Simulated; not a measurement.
# I2K2H2, PBE: a self-consistent calculation at fixed positions

Program: an electronic-structure code (development build), plane waves with its own PAW datasets. The cell is a known structure type with other elements put in, then strained and with its atoms displaced. It was generated, and needn't be a real material.

## Input

Lengths are in Å, energies in eV and positions fractional. Keys for the starting density, mixing and convergence are left out.

```yaml
crystal:
  lattice:
    - [4.67974, -0.013379, 0.007674]
    - [-0.013379, 4.678254, -0.001069]
    - [0.012615, -0.001756, 7.651087]
  atoms:
    - { symbol: I, position: [0.268549, 0.232674, 0.652633] }
    - { symbol: I, position: [0.744574, 0.769238, 0.338256] }
    - { symbol: K, position: [0.274204, 0.230452, 0.169409] }
    - { symbol: K, position: [0.738555, 0.752279, 0.832806] }
    - { symbol: H, position: [0.736125, 0.264923, 0.988703] }
    - { symbol: H, position: [0.269631, 0.775279, 0.001359] }
kpoints:
  mp_grid: { grid: [4, 4, 3], shift: [0.0, 0.0, 0.0] }
magnetization:
  spin_polarized: false
scf:
  occupations: { method: fermi_dirac }
  lower_state_search: "off"
hamiltonian:
  pseudopotentials: { kind: paw }
  xc: pbe
basis:
  ecutwfc: 420
```

## Result

- Free energy: -18133.6711 eV per cell, -3022.2785 eV per atom (its zero depends on the PAW datasets)
- Energy extrapolated to zero smearing: -18133.5625 eV per cell
- Valence electrons: 54
- k-points at the start of the run: 26
- Spin: not polarised

Electrons near each atom are the smooth valence density's integral over a sphere (radii in Å: I 1.40, K 1.40, H 0.66). The spheres may overlap, only waves up to 11 Å⁻¹ are summed, and the values aren't ionic charges.

| Atom | Electrons |
|---|---|
| I 1 | 15.02 |
| I 2 | 15.02 |
| K 3 | 7.85 |
| K 4 | 7.84 |
| H 5 | 0.53 |
| H 6 | 0.53 |

Long-wave Fourier components of the smooth valence density, as its integral over the cell times exp(-iG·r), in electrons:

| h k l | d, Å | Re | Im |
|---|---|---|---|
| 0 0 1 | 7.651 | -7.30 | -0.48 |
| 1 0 0 | 4.680 | -3.73 | 0.15 |
| 0 1 0 | 4.678 | 4.07 | 0.03 |
| 1 0 1 | 3.998 | 10.0 | 0.26 |
| 0 1 -1 | 3.992 | -10.9 | 1.46 |
| 0 1 1 | 3.990 | 8.77 | -0.07 |
| 1 0 -1 | 3.986 | -9.62 | 1.04 |
| 0 0 2 | 3.825 | -14.2 | -0.35 |
| 1 -1 0 | 3.318 | 30.7 | -1.94 |
| 1 1 0 | 3.299 | -31.1 | 0.66 |
| 1 -1 1 | 3.047 | -5.85 | -0.48 |
| 1 -1 -1 | 3.041 | -9.11 | 0.23 |
| 1 1 1 | 3.032 | 8.60 | -0.41 |
| 1 1 -1 | 3.027 | 6.45 | -1.15 |

This state isn't known to be the ground state.
